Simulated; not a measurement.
# Br8Th2, ωPBEh: a self-consistent calculation at fixed positions

Program: an electronic-structure code (development build), plane waves with its own PAW datasets. The cell is a known structure type with other elements put in, then strained and with its atoms displaced. It was generated, and needn't be a real material.

## Input

Lengths are in Å, energies in eV and positions fractional. Keys for the starting density, mixing and convergence are left out.

```yaml
crystal:
  lattice:
    - [-4.443662, 4.441898, 3.93004]
    - [4.442881, -4.431583, 3.917451]
    - [4.460621, 4.448542, -3.918336]
  atoms:
    - { symbol: Br, position: [0.192713, 0.913344, 0.289075] }
    - { symbol: Br, position: [0.677274, 0.890179, 0.227962] }
    - { symbol: Br, position: [0.639858, 0.921257, 0.731693] }
    - { symbol: Br, position: [0.672207, 0.450254, 0.781598] }
    - { symbol: Br, position: [0.557917, 0.337139, 0.219831] }
    - { symbol: Br, position: [0.093956, 0.815627, 0.71732] }
    - { symbol: Br, position: [0.097935, 0.327833, 0.777502] }
    - { symbol: Br, position: [0.08352, 0.375806, 0.279065] }
    - { symbol: Th, position: [0.005195, 0.006279, 0.992812] }
    - { symbol: Th, position: [0.736318, 0.239097, 0.49197] }
kpoints:
  mp_grid: { grid: [2, 2, 2], shift: [0, 0, 0] }
magnetization:
  spin_polarized: false
scf:
  occupations: { method: fermi_dirac }
hamiltonian:
  pseudopotentials: { kind: paw }
  xc: wpbeh
basis:
  ecutwfc: 420
```

## Result

The hybrid ran on the mesh above. Its free energy and density were then corrected to a 3×3×3 mesh, by adding the change that a PBE run showed between the two meshes.

- Free energy: -48735.1525 eV per cell, -4873.5152 eV per atom (its zero depends on the PAW datasets)
- Valence electrons: 80
- k-points at the start of the run: 8
- Spin: not polarised

Electrons near each atom are the smooth valence density's integral over a sphere (radii in Å: Br 1.40, Th 1.40). The spheres may overlap, only waves up to 11 Å⁻¹ are summed, and the values aren't ionic charges.

| Atom | Electrons |
|---|---|
| Br 1 | 6.20 |
| Br 2 | 6.27 |
| Br 3 | 6.28 |
| Br 4 | 6.25 |
| Br 5 | 6.26 |
| Br 6 | 6.25 |
| Br 7 | 6.27 |
| Br 8 | 6.21 |
| Th 9 | 8.68 |
| Th 10 | 8.76 |

Long-wave Fourier components of the smooth valence density, as its integral over the cell times exp(-iG·r), in electrons:

| h k l | d, Å | Re | Im |
|---|---|---|---|
| 0 0 1 | 6.303 | -0.29 | 0.00 |
| 1 -1 0 | 6.279 | -0.61 | -0.24 |
| 1 0 0 | 5.891 | 9.89 | 10.0 |
| 1 0 -1 | 5.888 | 9.60 | -9.53 |
| 0 1 0 | 5.886 | 10.4 | -9.93 |
| 0 1 -1 | 5.876 | 8.67 | 7.70 |
| 1 -1 -1 | 4.452 | 14.5 | 0.04 |
| 1 -1 1 | 4.445 | 14.3 | 1.01 |
| 1 1 -1 | 3.924 | -1.93 | -1.53 |
| 0 1 1 | 3.556 | 0.29 | 1.25 |
| 1 0 1 | 3.555 | 1.25 | -0.11 |
| 1 0 -2 | 3.553 | 0.97 | -0.25 |
| 0 1 -2 | 3.549 | 1.08 | -2.24 |
| 2 -1 -1 | 3.548 | 0.68 | 0.56 |

This state isn't known to be the ground state.
